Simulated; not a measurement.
# Pd3Nd, PBE: a self-consistent calculation at fixed positions

Program: an electronic-structure code (development build), plane waves with its own PAW datasets. The cell is a crystal's, with a point defect. It was generated, and needn't be a real material.

## Input

Lengths are in Å, energies in eV and positions fractional. Keys for the starting density, mixing and convergence are left out.

```yaml
crystal:
  lattice:
    - [3.958963, 0.072303, -0.051818]
    - [0.072303, 4.12065, 0.124523]
    - [-0.051818, 0.124523, 4.261346]
  atoms:
    - { symbol: Pd, position: [0.971001, 0.502396, 0.477611] }
    - { symbol: Nd, position: [0.581164, 0.015753, 0.443042] }
    - { symbol: Pd, position: [0.420327, 0.48507, 0.007694] }
    - { symbol: Pd, position: [0.034314, 0.934833, 0.996139] }
kpoints:
  mp_grid: { grid: [5, 5, 4], shift: [0.0, 0.5, 0.5] }
magnetization:
  spin_polarized: false
scf:
  occupations: { method: fermi_dirac }
  lower_state_search: "off"
hamiltonian:
  pseudopotentials: { kind: paw }
  xc: pbe
basis:
  ecutwfc: 420
```

## Result

- Free energy: -28249.5266 eV per cell, -7062.3816 eV per atom (its zero depends on the PAW datasets)
- Energy extrapolated to zero smearing: -28249.2298 eV per cell
- Valence electrons: 68
- k-points at the start of the run: 50
- Spin: not polarised

Electrons near each atom are the smooth valence density's integral over a sphere (radii in Å: Pd 1.40, Nd 1.40). The spheres may overlap, only waves up to 11 Å⁻¹ are summed, and the values aren't ionic charges.

| Atom | Electrons |
|---|---|
| Pd 1 | 17.48 |
| Nd 2 | 11.87 |
| Pd 3 | 17.49 |
| Pd 4 | 17.52 |

Long-wave Fourier components of the smooth valence density, as its integral over the cell times exp(-iG·r), in electrons:

| h k l | d, Å | Re | Im |
|---|---|---|---|
| 0 0 1 | 4.255 | 5.85 | -5.64 |
| 0 1 0 | 4.113 | -6.29 | 3.61 |
| 1 0 0 | 3.956 | 7.40 | -2.81 |
| 0 1 1 | 3.050 | 4.18 | 4.17 |
| 1 0 -1 | 2.937 | -5.96 | -14.1 |
| 1 1 0 | 2.905 | 4.20 | 10.2 |
| 0 1 -1 | 2.872 | 4.86 | 3.60 |
| 1 0 1 | 2.859 | -3.63 | -11.5 |
| 1 -1 0 | 2.800 | 2.81 | -1.89 |
| 1 1 1 | 2.425 | 31.0 | 8.68 |
| 1 -1 -1 | 2.406 | 28.7 | -4.22 |
| 1 1 -1 | 2.374 | 28.4 | 3.67 |
| 1 -1 1 | 2.277 | 28.0 | 0.80 |
| 0 0 2 | 2.127 | 26.6 | 4.20 |

This state isn't known to be the ground state.
